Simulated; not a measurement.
# Rh4Si4, PBE: a self-consistent calculation at fixed positions

Program: an electronic-structure code (development build), plane waves with its own PAW datasets. The cell is a slab in vacuum. It was generated, and needn't be a real material.

## Input

Lengths are in Å, energies in eV and positions fractional. Keys for the starting density, mixing and convergence are left out.

```yaml
crystal:
  lattice:
    - [6.357557, 0.0, 0.0]
    - [1.510107, 5.106679, 0.0]
    - [0.0, 0.0, 15.095888]
  atoms:
    - { symbol: Rh, position: [0.095284, 0.215279, 0.110295] }
    - { symbol: Rh, position: [0.41858, 0.424334, 0.026992] }
    - { symbol: Rh, position: [0.540263, 0.02089, 0.174228] }
    - { symbol: Rh, position: [0.772847, 0.640413, 0.051652] }
    - { symbol: Si, position: [0.108893, 0.710132, 0.104985] }
    - { symbol: Si, position: [0.412366, 0.945751, 0.025484] }
    - { symbol: Si, position: [0.531131, 0.527263, 0.171419] }
    - { symbol: Si, position: [0.756168, 0.168421, 0.057016] }
kpoints:
  mp_grid: { grid: [3, 4, 1], shift: [0.5, 0.0, 0.0] }
magnetization:
  spin_polarized: false
scf:
  occupations: { method: fermi_dirac }
  lower_state_search: "off"
hamiltonian:
  pseudopotentials: { kind: paw }
  xc: pbe
basis:
  ecutwfc: 420
```

## Result

- Free energy: -28153.0798 eV per cell, -3519.1350 eV per atom (its zero depends on the PAW datasets)
- Energy extrapolated to zero smearing: -28152.9860 eV per cell
- Valence electrons: 84
- k-points at the start of the run: 7
- Spin: not polarised

Electrons near each atom are the smooth valence density's integral over a sphere (radii in Å: Rh 1.40, Si 1.40). The spheres may overlap, only waves up to 11 Å⁻¹ are summed, and the values aren't ionic charges.

| Atom | Electrons |
|---|---|
| Rh 1 | 16.21 |
| Rh 2 | 16.47 |
| Rh 3 | 16.14 |
| Rh 4 | 16.34 |
| Si 5 | 3.29 |
| Si 6 | 3.38 |
| Si 7 | 3.22 |
| Si 8 | 3.66 |

Long-wave Fourier components of the smooth valence density, as its integral over the cell times exp(-iG·r), in electrons:

| h k l | d, Å | Re | Im |
|---|---|---|---|
| 0 0 1 | 15.096 | 64.7 | -41.2 |
| 0 0 2 | 7.548 | 25.6 | -52.0 |
| 1 0 0 | 6.097 | -16.0 | 2.96 |
| 1 0 1 | 5.653 | -8.15 | 9.90 |
| 1 0 -1 | 5.653 | -11.2 | -5.70 |
| 0 1 0 | 5.107 | -4.05 | -9.86 |
| 0 0 3 | 5.032 | -0.71 | -34.8 |
| 0 1 1 | 4.837 | -17.1 | -14.3 |
| 0 1 -1 | 4.837 | -3.44 | 1.04 |
| 1 0 2 | 4.743 | 1.21 | 4.44 |
| 1 0 -2 | 4.743 | -1.38 | -2.23 |
| 1 1 0 | 4.611 | -18.4 | -2.87 |
| 1 1 1 | 4.410 | -14.4 | 11.5 |
| 1 1 -1 | 4.410 | -7.85 | -16.5 |

This state isn't known to be the ground state.
